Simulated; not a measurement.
# CdHgO2, r2SCAN: a self-consistent calculation at fixed positions

Program: an electronic-structure code (development build), plane waves with its own PAW datasets. The cell is strained, with displaced atoms. It was generated, and needn't be a real material.

## Input

Lengths are in Å, energies in eV and positions fractional. Keys for the starting density, mixing and convergence are left out.

```yaml
crystal:
  lattice:
    - [2.88629, 1.669242, 0.020154]
    - [2.979418, -1.829303, -0.011652]
    - [0.119326, -0.057614, -5.809614]
  atoms:
    - { symbol: Cd, position: [0.01569, 0.932828, 0.96359] }
    - { symbol: Hg, position: [0.452147, 0.531884, 0.482799] }
    - { symbol: O, position: [0.314731, 0.332261, 0.172389] }
    - { symbol: O, position: [0.606782, 0.616265, 0.783379] }
kpoints:
  mp_grid: { grid: [6, 6, 3], shift: [0.5, 0.5, 0.5] }
magnetization:
  spin_polarized: false
scf:
  occupations: { method: gaussian, width: 0.0489 }
  lower_state_search: "off"
hamiltonian:
  pseudopotentials: { kind: paw }
  xc: r2scan
basis:
  ecutwfc: 500
```

## Result

- Free energy: -23230.7904 eV per cell, -5807.6976 eV per atom (its zero depends on the PAW datasets)
- Energy extrapolated to zero smearing: -23230.7904 eV per cell
- Valence electrons: 52
- k-points at the start of the run: 54
- Spin: not polarised

Electrons near each atom are the smooth valence density's integral over a sphere (radii in Å: Cd 1.40, Hg 1.40, O 0.95). The spheres may overlap, only waves up to 11 Å⁻¹ are summed, and the values aren't ionic charges.

| Atom | Electrons |
|---|---|
| Cd 1 | 18.84 |
| Hg 2 | 18.86 |
| O 3 | 5.62 |
| O 4 | 5.76 |

Long-wave Fourier components of the smooth valence density, as its integral over the cell times exp(-iG·r), in electrons:

| h k l | d, Å | Re | Im |
|---|---|---|---|
| 0 0 1 | 5.809 | 3.83 | 2.63 |
| 0 1 0 | 3.074 | -5.62 | 7.19 |
| 1 0 0 | 2.933 | -3.66 | -6.22 |
| 1 1 0 | 2.929 | 22.8 | 4.61 |
| 0 0 2 | 2.905 | 17.2 | 6.58 |
| 0 1 1 | 2.747 | 13.9 | 4.23 |
| 0 1 -1 | 2.688 | 27.3 | -0.92 |
| 1 1 1 | 2.635 | 5.41 | 7.70 |
| 1 0 -1 | 2.625 | 26.8 | -1.33 |
| 1 0 1 | 2.611 | 15.0 | 3.06 |
| 1 1 -1 | 2.596 | -6.45 | -0.90 |
| 0 1 2 | 2.139 | -2.41 | 7.59 |
| 0 1 -2 | 2.084 | 8.37 | 2.27 |
| 1 1 2 | 2.082 | 19.0 | 12.9 |

This state isn't known to be the ground state.
